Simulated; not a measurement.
# Nb4In4Sc3SnB, a composed functional: a self-consistent calculation at fixed positions

Program: an electronic-structure code (development build), plane waves with its own PAW datasets. The cell is a stack of two films. It was generated, and needn't be a real material.

## Input

Lengths are in Å, energies in eV and positions fractional. Keys for the starting density, mixing and convergence are left out.

```yaml
crystal:
  lattice:
    - [4.616767, -0.016394, 0.066956]
    - [-0.016394, 4.642754, -0.000462]
    - [0.203401, -0.001405, 13.903869]
  atoms:
    - { symbol: Nb, position: [0.611409, 0.184373, 0.083197] }
    - { symbol: Nb, position: [0.608572, 0.185923, 0.40016] }
    - { symbol: Nb, position: [0.13434, 0.692859, 0.078821] }
    - { symbol: Nb, position: [0.126548, 0.693309, 0.400576] }
    - { symbol: In, position: [0.631875, 0.690847, 0.240342] }
    - { symbol: In, position: [0.606586, 0.685466, 0.557652] }
    - { symbol: In, position: [0.109992, 0.188913, 0.243723] }
    - { symbol: In, position: [0.098413, 0.19067, 0.556612] }
    - { symbol: Sc, position: [0.52448, 0.904462, 0.90307] }
    - { symbol: Sc, position: [0.01545, 0.409171, 0.90194] }
    - { symbol: Sc, position: [0.999876, 0.896089, 0.734165] }
    - { symbol: Sn, position: [0.511928, 0.389225, 0.739641] }
    - { symbol: B, position: [0.010207, 0.903828, 0.900971] }
kpoints:
  mp_grid: { grid: [4, 4, 2], shift: [0.5, 0.5, 0.5] }
magnetization:
  spin_polarized: false
scf:
  occupations: { method: fermi_dirac }
  lower_state_search: "off"
hamiltonian:
  pseudopotentials: { kind: paw }
  xc: { exchange: r2scan, correlation: pbe }
basis:
  ecutwfc: 500
```

## Result

- Free energy: -53312.7567 eV per cell, -4100.9813 eV per atom (its zero depends on the PAW datasets)
- Energy extrapolated to zero smearing: -53312.6064 eV per cell
- Valence electrons: 154
- k-points at the start of the run: 16
- Spin: not polarised

Electrons near each atom are the smooth valence density's integral over a sphere (radii in Å: Nb 1.40, In 1.40, Sc 1.40, Sn 1.40, B 1.15). The spheres may overlap, only waves up to 11 Å⁻¹ are summed, and the values aren't ionic charges.

| Atom | Electrons |
|---|---|
| Nb 1 | 10.99 |
| Nb 2 | 10.98 |
| Nb 3 | 10.99 |
| Nb 4 | 10.98 |
| In 5 | 11.44 |
| In 6 | 11.43 |
| In 7 | 11.44 |
| In 8 | 11.46 |
| Sc 9 | 9.64 |
| Sc 10 | 9.61 |
| Sc 11 | 9.46 |
| Sn 12 | 12.29 |
| B 13 | 2.87 |

Long-wave Fourier components of the smooth valence density, as its integral over the cell times exp(-iG·r), in electrons:

| h k l | d, Å | Re | Im |
|---|---|---|---|
| 0 0 1 | 13.899 | -2.88 | -5.19 |
| 0 0 2 | 6.950 | -0.88 | 2.05 |
| 0 1 0 | 4.643 | 0.78 | -0.16 |
| 0 0 3 | 4.633 | -6.37 | -0.23 |
| 1 0 0 | 4.615 | -0.60 | 0.74 |
| 1 0 1 | 4.419 | 0.17 | -1.11 |
| 0 1 -1 | 4.404 | 0.47 | 3.21 |
| 0 1 1 | 4.404 | 2.56 | 0.18 |
| 1 0 -1 | 4.342 | 2.07 | 0.61 |
| 1 0 2 | 3.897 | 2.52 | -0.10 |
| 0 1 -2 | 3.861 | 3.14 | 1.18 |
| 0 1 2 | 3.860 | 0.92 | 4.15 |
| 1 0 -2 | 3.794 | 1.33 | -4.47 |
| 0 0 4 | 3.475 | 2.56 | -3.01 |

This state isn't known to be the ground state.
